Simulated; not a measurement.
# I4Be2Tl2Se4Al2, a composed functional: a self-consistent calculation at fixed positions

Program: an electronic-structure code (development build), plane waves with its own PAW datasets. The cell is a stack of two films. It was generated, and needn't be a real material.

## Input

Lengths are in Å, energies in eV and positions fractional. Keys for the starting density, mixing and convergence are left out.

```yaml
crystal:
  lattice:
    - [6.620148, -0.038939, -0.034756]
    - [2.793501, 5.529167, -0.089789]
    - [-0.059757, -0.154254, 11.295585]
  atoms:
    - { symbol: I, position: [0.816458, 0.501279, 0.289508] }
    - { symbol: I, position: [0.469755, 0.201591, 0.387369] }
    - { symbol: I, position: [0.220659, 0.790462, 0.150945] }
    - { symbol: I, position: [0.59424, 0.180098, 0.011884] }
    - { symbol: Be, position: [0.526043, 0.409999, 0.216518] }
    - { symbol: Be, position: [0.725185, 0.320302, 0.431474] }
    - { symbol: Tl, position: [0.632652, 0.917906, 0.822189] }
    - { symbol: Tl, position: [0.14022, 0.937952, 0.817791] }
    - { symbol: Se, position: [0.183795, 0.391818, 0.744886] }
    - { symbol: Se, position: [0.859671, 0.088267, 0.592003] }
    - { symbol: Se, position: [0.657887, 0.402602, 0.91341] }
    - { symbol: Se, position: [0.45546, 0.751969, 0.564774] }
    - { symbol: Al, position: [0.418952, 0.404064, 0.573657] }
    - { symbol: Al, position: [0.896384, 0.419431, 0.568898] }
kpoints:
  mp_grid: { grid: [3, 3, 2], shift: [0.0, 0.5, 0.0] }
magnetization:
  spin_polarized: false
scf:
  occupations: { method: fermi_dirac, width: 0.0332 }
  lower_state_search: "off"
hamiltonian:
  pseudopotentials: { kind: paw }
  xc: { exchange: r2scan, correlation: pbe }
basis:
  ecutwfc: 500
```

## Result

- Free energy: -76198.8232 eV per cell, -5442.7731 eV per atom (its zero depends on the PAW datasets)
- Energy extrapolated to zero smearing: -76198.8151 eV per cell
- Valence electrons: 168
- k-points at the start of the run: 10
- Spin: not polarised

Electrons near each atom are the smooth valence density's integral over a sphere (radii in Å: I 1.40, Be 1.31, Tl 1.40, Se 1.40, Al 1.40). The spheres may overlap, only waves up to 11 Å⁻¹ are summed, and the values aren't ionic charges.

| Atom | Electrons |
|---|---|
| I 1 | 15.22 |
| I 2 | 15.34 |
| I 3 | 15.12 |
| I 4 | 15.77 |
| Be 5 | 1.75 |
| Be 6 | 2.52 |
| Tl 7 | 11.32 |
| Tl 8 | 11.18 |
| Se 9 | 15.03 |
| Se 10 | 15.27 |
| Se 11 | 15.78 |
| Se 12 | 15.12 |
| Al 13 | 2.33 |
| Al 14 | 2.28 |

Long-wave Fourier components of the smooth valence density, as its integral over the cell times exp(-iG·r), in electrons:

| h k l | d, Å | Re | Im |
|---|---|---|---|
| 0 0 1 | 11.292 | -0.64 | 19.5 |
| 1 0 0 | 5.926 | -26.3 | 11.7 |
| 0 0 2 | 5.646 | -4.45 | 7.41 |
| 0 1 0 | 5.544 | 3.23 | -17.2 |
| 1 1 0 | 5.433 | 23.3 | 2.87 |
| 1 0 1 | 5.254 | 0.22 | 6.33 |
| 1 0 -1 | 5.242 | -6.60 | -2.15 |
| 0 1 -1 | 5.031 | -5.40 | -15.3 |
| 1 1 -1 | 4.942 | 15.3 | 11.4 |
| 0 1 1 | 4.924 | 3.79 | 11.8 |
| 1 1 1 | 4.850 | 8.79 | 9.88 |
| 1 0 2 | 4.093 | -48.4 | 4.41 |
| 1 0 -2 | 4.082 | -11.9 | 35.4 |
| 0 1 -2 | 4.011 | -9.90 | -0.96 |

This state isn't known to be the ground state.
